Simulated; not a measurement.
# Ni2P2, PBEsol: a self-consistent calculation at fixed positions

Program: an electronic-structure code (development build), plane waves with its own PAW datasets. The cell is a known structure type with other elements put in, at an estimated volume, with no exact symmetry. It was generated, and needn't be a real material.

## Input

Lengths are in Å, energies in eV and positions fractional. Keys for the starting density, mixing and convergence are left out.

```yaml
crystal:
  lattice:
    - [0.032128, 2.419465, 2.516587]
    - [4.870932, 0.07808, 5.01935]
    - [2.435968, 2.413055, 0.038538]
  atoms:
    - { symbol: Ni, position: [0.943746, 0.4892635, 0.012448], spin: 1.81, spin_axis: [0.0, 0.0, 1.0] }
    - { symbol: P, position: [0.485774, 0.2355945, 0.533916] }
    - { symbol: Ni, position: [0.943746, 0.9892635, 0.012448], spin: 1.81, spin_axis: [0.71098, 0.0, -0.70321] }
    - { symbol: P, position: [0.485774, 0.7355945, 0.533916] }
kpoints:
  mp_grid: { grid: [6, 3, 6], shift: [0.0, 0.0, 0.5] }
magnetization:
  noncollinear: true
  spin_orbit: false
scf:
  occupations: { method: fermi_dirac, width: 0.1156 }
hamiltonian:
  pseudopotentials: { kind: paw }
  xc: pbesol
basis:
  ecutwfc: 420
```

## Result

The moments were held by a constraint that the input above leaves out: spin_locking {"lock_directions": true}.

- Free energy: -13090.2775 eV per cell, -3272.5694 eV per atom (its zero depends on the PAW datasets)
- Energy extrapolated to zero smearing: -13090.2271 eV per cell
- Valence electrons: 46
- k-points at the start of the run: 54
- Spin: spinor wavefunctions, with every site's spin moment under 0.01 μB

Electrons near each atom are the smooth valence density's integral over a sphere (radii in Å: Ni 1.38, P 1.39). The spheres may overlap, only waves up to 11 Å⁻¹ are summed, and the values aren't ionic charges.

| Atom | Electrons |
|---|---|
| Ni 1 | 17.72 |
| P 2 | 4.53 |
| Ni 3 | 17.72 |
| P 4 | 4.53 |

Long-wave Fourier components of the smooth valence density, as its integral over the cell times exp(-iG·r), in electrons:

| h k l | d, Å | Re | Im |
|---|---|---|---|
| 1 2 1 | 2.855 | 21.2 | 10.5 |
| 1 0 0 | 2.805 | 21.7 | 8.91 |
| 0 0 1 | 2.796 | 23.3 | -1.39 |
| 0 2 0 | 2.794 | 23.1 | 2.99 |
| 1 2 0 | 2.493 | 23.6 | 12.1 |
| 0 2 1 | 2.419 | 25.7 | 1.32 |
| 1 0 1 | 2.396 | 24.6 | 6.34 |
| 1 4 1 | 1.747 | 15.9 | 9.61 |
| 2 2 1 | 1.744 | 13.3 | 12.8 |
| 1 0 -1 | 1.725 | 16.6 | 7.65 |
| 1 2 2 | 1.714 | 17.1 | 5.93 |
| 0 2 -1 | 1.712 | 17.7 | 3.82 |
| 1 -2 0 | 1.691 | 17.4 | 3.89 |
| 2 4 1 | 1.509 | 10.1 | 12.5 |
